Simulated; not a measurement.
# Ir2LiO5Ag3, r2SCAN: a self-consistent calculation at fixed positions

Program: an electronic-structure code (development build), plane waves with its own PAW datasets. The cell is a crystal's, with a point defect. It was generated, and needn't be a real material.

## Input

Lengths are in Å, energies in eV and positions fractional. Keys for the starting density, mixing and convergence are left out.

```yaml
crystal:
  lattice:
    - [2.74486, 4.533549, 0.031062]
    - [2.641875, -4.474047, 0.021658]
    - [1.771295, 0.013832, -5.829828]
  atoms:
    - { symbol: Ir, position: [0.301945, 0.637147, 0.01317] }
    - { symbol: Ir, position: [0.673952, 0.34192, 0.00199] }
    - { symbol: Li, position: [0.976706, 0.981567, 0.994054] }
    - { symbol: O, position: [0.406972, 0.423028, 0.811974] }
    - { symbol: O, position: [0.632473, 0.610781, 0.185633] }
    - { symbol: O, position: [0.736771, 0.071712, 0.846659] }
    - { symbol: O, position: [0.915818, 0.261345, 0.17594] }
    - { symbol: O, position: [0.054326, 0.727777, 0.8407] }
    - { symbol: Ag, position: [0.814151, 0.168125, 0.486857] }
    - { symbol: Ag, position: [0.187252, 0.838269, 0.509864] }
    - { symbol: Ag, position: [0.479882, 0.480182, 0.495287] }
kpoints:
  mp_grid: { grid: [4, 4, 3], shift: [0.0, 0.0, 0.0] }
magnetization:
  spin_polarized: false
scf:
  occupations: { method: tetrahedron }
  lower_state_search: "off"
hamiltonian:
  pseudopotentials: { kind: paw }
  xc: r2scan
basis:
  ecutwfc: 500
```

## Result

- Free energy: -49747.5682 eV per cell, -4522.5062 eV per atom (its zero depends on the PAW datasets)
- Valence electrons: 124
- k-points at the start of the run: 26
- Spin: not polarised

Electrons near each atom are the smooth valence density's integral over a sphere (radii in Å: Ir 1.40, Li 1.40, O 0.95, Ag 1.40). The spheres may overlap, only waves up to 11 Å⁻¹ are summed, and the values aren't ionic charges.

| Atom | Electrons |
|---|---|
| Ir 1 | 16.14 |
| Ir 2 | 16.48 |
| Li 3 | 3.98 |
| O 4 | 5.80 |
| O 5 | 5.83 |
| O 6 | 5.73 |
| O 7 | 5.89 |
| O 8 | 5.80 |
| Ag 9 | 18.48 |
| Ag 10 | 18.17 |
| Ag 11 | 18.78 |

Long-wave Fourier components of the smooth valence density, as its integral over the cell times exp(-iG·r), in electrons:

| h k l | d, Å | Re | Im |
|---|---|---|---|
| 0 0 1 | 5.847 | -5.98 | 2.18 |
| 1 0 0 | 4.526 | -10.2 | 4.67 |
| 1 -1 0 | 4.503 | -11.4 | 3.71 |
| 0 1 0 | 4.441 | -17.7 | -4.33 |
| 1 0 1 | 4.099 | 3.84 | 5.06 |
| 0 1 1 | 4.040 | -17.0 | 5.04 |
| 1 -1 -1 | 3.571 | -11.7 | 3.02 |
| 1 -1 1 | 3.564 | -1.75 | 0.99 |
| 1 0 -1 | 3.217 | -8.16 | 4.81 |
| 0 1 -1 | 3.184 | -9.08 | -2.74 |
| 0 0 2 | 2.923 | 45.8 | 4.06 |
| 1 0 2 | 2.787 | -8.51 | -4.21 |
| 0 1 2 | 2.770 | -2.89 | 2.41 |
| 1 1 1 | 2.656 | -28.6 | 3.74 |

This state isn't known to be the ground state.
